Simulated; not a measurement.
# Ta4Se8Ga, r2SCAN: a self-consistent calculation at fixed positions

Program: an electronic-structure code (development build), plane waves with its own PAW datasets. The cell is a slab in vacuum. It was generated, and needn't be a real material.

## Input

Lengths are in Å, energies in eV and positions fractional. Keys for the starting density, mixing and convergence are left out.

```yaml
crystal:
  lattice:
    - [7.204627, 0.0, 0.0]
    - [-0.014857, 10.188635, 0.0]
    - [0.0, 0.0, 19.19728501]
  atoms:
    - { symbol: Ta, position: [0.595473, 0.996577, 0.55722906] }
    - { symbol: Ta, position: [0.187879, 0.006243, 0.54603671] }
    - { symbol: Ta, position: [0.403725, 0.800939, 0.47896522] }
    - { symbol: Ta, position: [0.90227, 0.297, 0.44277094] }
    - { symbol: Se, position: [0.124855, 0.263783, 0.55272073] }
    - { symbol: Se, position: [0.651712, 0.251258, 0.55462479] }
    - { symbol: Se, position: [0.899742, 0.033281, 0.46432918] }
    - { symbol: Se, position: [0.383223, 0.539964, 0.45163474] }
    - { symbol: Se, position: [0.127683, 0.753202, 0.54835708] }
    - { symbol: Se, position: [0.674996, 0.761139, 0.55616169] }
    - { symbol: Se, position: [0.909873, 0.5389, 0.46098239] }
    - { symbol: Se, position: [0.395231, 0.023419, 0.44823131] }
    - { symbol: Ga, position: [0.378578, 0.401985, 0.55503768] }
kpoints:
  mp_grid: { grid: [3, 2, 1], shift: [0.5, 0.0, 0.0] }
magnetization:
  spin_polarized: false
scf:
  occupations: { method: fermi_dirac }
  lower_state_search: "off"
hamiltonian:
  pseudopotentials: { kind: paw }
  xc: r2scan
efield:
  axis: 3
  dipole_correction: true
basis:
  ecutwfc: 500
```

## Result

- Free energy: -87390.6465 eV per cell, -6722.3574 eV per atom (its zero depends on the PAW datasets)
- Energy extrapolated to zero smearing: -87390.4641 eV per cell
- Valence electrons: 193
- k-points at the start of the run: 4
- Spin: not polarised

Electrons near each atom are the smooth valence density's integral over a sphere (radii in Å: Ta 1.40, Se 1.40, Ga 1.40). The spheres may overlap, only waves up to 11 Å⁻¹ are summed, and the values aren't ionic charges.

| Atom | Electrons |
|---|---|
| Ta 1 | 11.15 |
| Ta 2 | 11.19 |
| Ta 3 | 11.37 |
| Ta 4 | 10.84 |
| Se 5 | 15.16 |
| Se 6 | 15.04 |
| Se 7 | 15.08 |
| Se 8 | 14.96 |
| Se 9 | 15.10 |
| Se 10 | 15.15 |
| Se 11 | 14.88 |
| Se 12 | 15.44 |
| Ga 13 | 11.98 |

Long-wave Fourier components of the smooth valence density, as its integral over the cell times exp(-iG·r), in electrons:

| h k l | d, Å | Re | Im |
|---|---|---|---|
| 0 0 1 | 19.197 | -181 | 9.85 |
| 0 1 0 | 10.189 | 14.4 | -5.17 |
| 0 0 2 | 9.599 | 150 | -17.3 |
| 0 1 1 | 9.000 | -12.8 | 8.81 |
| 0 1 -1 | 9.000 | -14.5 | -0.60 |
| 1 0 0 | 7.205 | -6.59 | -10.4 |
| 0 1 2 | 6.987 | 9.72 | -9.51 |
| 0 1 -2 | 6.987 | 13.3 | 7.05 |
| 1 0 1 | 6.745 | 6.66 | 5.79 |
| 1 0 -1 | 6.745 | 4.83 | 14.4 |
| 0 0 3 | 6.399 | -104 | 20.8 |
| 1 -1 0 | 5.886 | -12.1 | 12.4 |
| 1 1 0 | 5.878 | 0.79 | -8.88 |
| 1 0 2 | 5.762 | -5.30 | -1.55 |

This state isn't known to be the ground state.
